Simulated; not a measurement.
# Sc2Si2Au2, r2SCAN: a self-consistent calculation at fixed positions

Program: an electronic-structure code (development build), plane waves with its own PAW datasets. The cell is a crystal's, with a point defect. It was generated, and needn't be a real material.

## Input

Lengths are in Å, energies in eV and positions fractional. Keys for the starting density, mixing and convergence are left out.

```yaml
crystal:
  lattice:
    - [4.256995, 0.014829, 0.043728]
    - [-2.115655, 3.531194, 0.132801]
    - [0.070626, 0.288452, 6.945249]
  atoms:
    - { symbol: Sc, position: [0.952115, 0.947327, 0.494948] }
    - { symbol: Si, position: [0.759761, 0.458022, 0.236629] }
    - { symbol: Au, position: [0.702577, 0.306156, 0.79698] }
    - { symbol: Sc, position: [0.019814, 0.999793, 0.007304] }
    - { symbol: Si, position: [0.346047, 0.665722, 0.308215] }
    - { symbol: Au, position: [0.329208, 0.724108, 0.686158] }
kpoints:
  mp_grid: { grid: [5, 5, 3], shift: [0.0, 0.5, 0.5] }
magnetization:
  spin_polarized: false
scf:
  occupations: { method: methfessel_paxton, width: 0.017 }
  lower_state_search: "off"
hamiltonian:
  pseudopotentials: { kind: paw }
  xc: r2scan
basis:
  ecutwfc: 500
```

## Result

- Free energy: -31886.4197 eV per cell, -5314.4033 eV per atom (its zero depends on the PAW datasets)
- Energy extrapolated to zero smearing: -31886.4197 eV per cell
- Valence electrons: 68
- k-points at the start of the run: 38
- Spin: not polarised

Electrons near each atom are the smooth valence density's integral over a sphere (radii in Å: Sc 1.40, Si 1.40, Au 1.40). The spheres may overlap, only waves up to 11 Å⁻¹ are summed, and the values aren't ionic charges.

| Atom | Electrons |
|---|---|
| Sc 1 | 9.81 |
| Si 2 | 3.69 |
| Au 3 | 18.41 |
| Sc 4 | 9.62 |
| Si 5 | 3.64 |
| Au 6 | 18.47 |

Long-wave Fourier components of the smooth valence density, as the integral over the cell of the density times exp(-iG·r), in electrons:

| h k l | d, Å | Re | Im |
|---|---|---|---|
| 0 0 1 | 6.925 | -2.60 | 25.5 |
| 1 0 0 | 3.654 | 3.00 | 2.70 |
| 1 -1 0 | 3.635 | -8.19 | -1.16 |
| 0 1 0 | 3.529 | 4.77 | 4.07 |
| 0 0 2 | 3.462 | -8.65 | -1.53 |
| 1 0 1 | 3.317 | 0.85 | -3.53 |
| 0 1 1 | 3.258 | 0.73 | -15.4 |
| 1 -1 -1 | 3.255 | 1.05 | 11.9 |
| 1 -1 1 | 3.184 | 1.00 | -24.3 |
| 1 0 -1 | 3.153 | 2.69 | 14.1 |
| 0 1 -1 | 3.042 | -0.72 | -5.73 |
| 1 0 2 | 2.594 | 5.12 | 0.27 |
| 0 1 2 | 2.584 | 27.4 | 1.44 |
| 1 -1 -2 | 2.541 | 15.8 | -0.90 |

This state isn't known to be the ground state.
